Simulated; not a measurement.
# O4Al2Rb2, r2SCAN: a self-consistent calculation at fixed positions

Program: an electronic-structure code (development build), plane waves with its own PAW datasets. The cell is strained, with displaced atoms. It was generated, and needn't be a real material.

## Input

Lengths are in Å, energies in eV and positions fractional. Keys for the starting density, mixing and convergence are left out.

```yaml
crystal:
  lattice:
    - [0.006462, 3.980789, 3.981323]
    - [3.985846, 0.005785, 3.981999]
    - [3.988483, 3.984102, 0.003148]
  atoms:
    - { symbol: O, position: [0.129358, 0.130399, 0.116245] }
    - { symbol: O, position: [0.637635, 0.120761, 0.133677] }
    - { symbol: O, position: [0.117186, 0.126802, 0.630557] }
    - { symbol: O, position: [0.118754, 0.632842, 0.120354] }
    - { symbol: Al, position: [0.008228, 0.995334, 0.997105] }
    - { symbol: Al, position: [0.249355, 0.245274, 0.251226] }
    - { symbol: Rb, position: [0.502036, 0.508874, 0.49244] }
    - { symbol: Rb, position: [0.749013, 0.75108, 0.748996] }
kpoints:
  mp_grid: { grid: [4, 4, 4], shift: [0.0, 0.5, 0.5] }
magnetization:
  spin_polarized: false
scf:
  occupations: { method: fermi_dirac }
  lower_state_search: "off"
hamiltonian:
  pseudopotentials: { kind: paw }
  xc: r2scan
basis:
  ecutwfc: 500
```

## Result

- Free energy: -9922.6747 eV per cell, -1240.3343 eV per atom (its zero depends on the PAW datasets)
- Energy extrapolated to zero smearing: -9922.6747 eV per cell
- Valence electrons: 48
- k-points at the start of the run: 32
- Spin: not polarised

Electrons near each atom are the smooth valence density's integral over a sphere (radii in Å: O 0.95, Al 1.40, Rb 1.40). The spheres may overlap, only waves up to 11 Å⁻¹ are summed, and the values aren't ionic charges.

| Atom | Electrons |
|---|---|
| O 1 | 5.88 |
| O 2 | 5.86 |
| O 3 | 5.88 |
| O 4 | 5.88 |
| Al 5 | 5.36 |
| Al 6 | 4.56 |
| Rb 7 | 7.46 |
| Rb 8 | 7.47 |

Long-wave Fourier components of the smooth valence density, as the integral over the cell of the density times exp(-iG·r), in electrons:

| h k l | d, Å | Re | Im |
|---|---|---|---|
| 1 1 1 | 4.603 | 3.35 | 2.84 |
| 0 0 1 | 4.598 | 3.26 | -3.05 |
| 0 1 0 | 4.594 | 3.27 | -2.54 |
| 1 0 0 | 4.593 | 3.57 | -2.46 |
| 0 1 1 | 3.984 | 0.32 | -0.03 |
| 1 1 0 | 3.980 | 0.20 | -0.41 |
| 1 0 1 | 3.979 | 1.16 | 0.07 |
| 1 1 2 | 2.819 | 8.13 | -0.41 |
| 1 2 1 | 2.817 | 8.17 | -0.33 |
| 2 1 1 | 2.815 | 8.26 | 1.40 |
| 1 0 -1 | 2.814 | 8.18 | -0.84 |
| 0 1 -1 | 2.813 | 8.13 | -0.20 |
| 1 -1 0 | 2.812 | 8.21 | 0.54 |
| 1 2 2 | 2.404 | -8.61 | 8.16 |

This state isn't known to be the ground state.
